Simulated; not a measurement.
# OsF6K, r2SCAN with spin-orbit coupling: a self-consistent calculation at fixed positions

Program: an electronic-structure code (development build), plane waves with its own PAW datasets. The cell is strained, with displaced atoms. It was generated, and needn't be a real material.

## Input

Lengths are in Å, energies in eV and positions fractional. Keys for the starting density, mixing and convergence are left out.

```yaml
crystal:
  lattice:
    - [4.948671, -0.003118, -0.024357]
    - [-0.621613, 4.942907, 0.080234]
    - [-0.641996, -0.629198, 4.882948]
  atoms:
    - { symbol: Os, position: [0.009592, 0.003388, 0.010142] }
    - { symbol: F, position: [0.713383, 0.787127, 0.101193] }
    - { symbol: F, position: [0.103882, 0.713711, 0.790924] }
    - { symbol: F, position: [0.789171, 0.101532, 0.71454] }
    - { symbol: F, position: [0.280911, 0.198218, 0.887341] }
    - { symbol: F, position: [0.887686, 0.269717, 0.20895] }
    - { symbol: F, position: [0.207847, 0.89323, 0.288139] }
    - { symbol: K, position: [0.499693, 0.500713, 0.502088] }
kpoints:
  mp_grid: { grid: [4, 4, 4], shift: [0.5, 0.5, 0.0] }
magnetization:
  noncollinear: true
  spin_orbit: true
scf:
  occupations: { method: fermi_dirac }
hamiltonian:
  pseudopotentials: { kind: paw_fr }
  xc: r2scan
basis:
  ecutwfc: 500
```

## Result

- Free energy: -17773.0812 eV per cell, -2221.6351 eV per atom (its zero depends on the PAW datasets)
- Energy extrapolated to zero smearing: -17772.9800 eV per cell
- Valence electrons: 67
- k-points at the start of the run: 32
- Spin: spinor wavefunctions, with every site's spin moment under 0.01 μB

Electrons near each atom are the smooth valence density's integral over a sphere (radii in Å: Os 1.40, F 0.96, K 1.40). The spheres may overlap, only waves up to 11 Å⁻¹ are summed, and the values aren't ionic charges.

| Atom | Electrons |
|---|---|
| Os 1 | 16.83 |
| F 2 | 6.80 |
| F 3 | 6.78 |
| F 4 | 6.79 |
| F 5 | 6.84 |
| F 6 | 6.82 |
| F 7 | 6.86 |
| K 8 | 7.79 |

Long-wave Fourier components of the smooth valence density, as the integral over the cell of the density times exp(-iG·r), in electrons:

| h k l | d, Å | Re | Im |
|---|---|---|---|
| 0 1 0 | 4.912 | 16.9 | 0.03 |
| 0 0 1 | 4.889 | 15.7 | -0.24 |
| 1 0 0 | 4.856 | 15.9 | -0.44 |
| 1 0 -1 | 3.732 | 12.8 | 0.33 |
| 1 -1 0 | 3.723 | 13.2 | -0.37 |
| 0 1 -1 | 3.678 | 13.3 | 0.79 |
| 0 1 1 | 3.285 | 17.5 | -0.67 |
| 1 1 0 | 3.234 | 17.8 | -0.82 |
| 1 0 1 | 3.216 | 17.4 | -0.69 |
| 1 -1 -1 | 3.003 | 9.82 | 0.13 |
| 1 1 -1 | 2.941 | 9.77 | 0.47 |
| 1 -1 1 | 2.923 | 10.3 | -0.80 |
| 1 1 1 | 2.506 | -19.0 | -2.38 |
| 0 2 0 | 2.456 | -3.52 | -1.96 |

A later search on this cell and these settings reached a state 113 meV per atom lower, so the state above isn't the ground state.
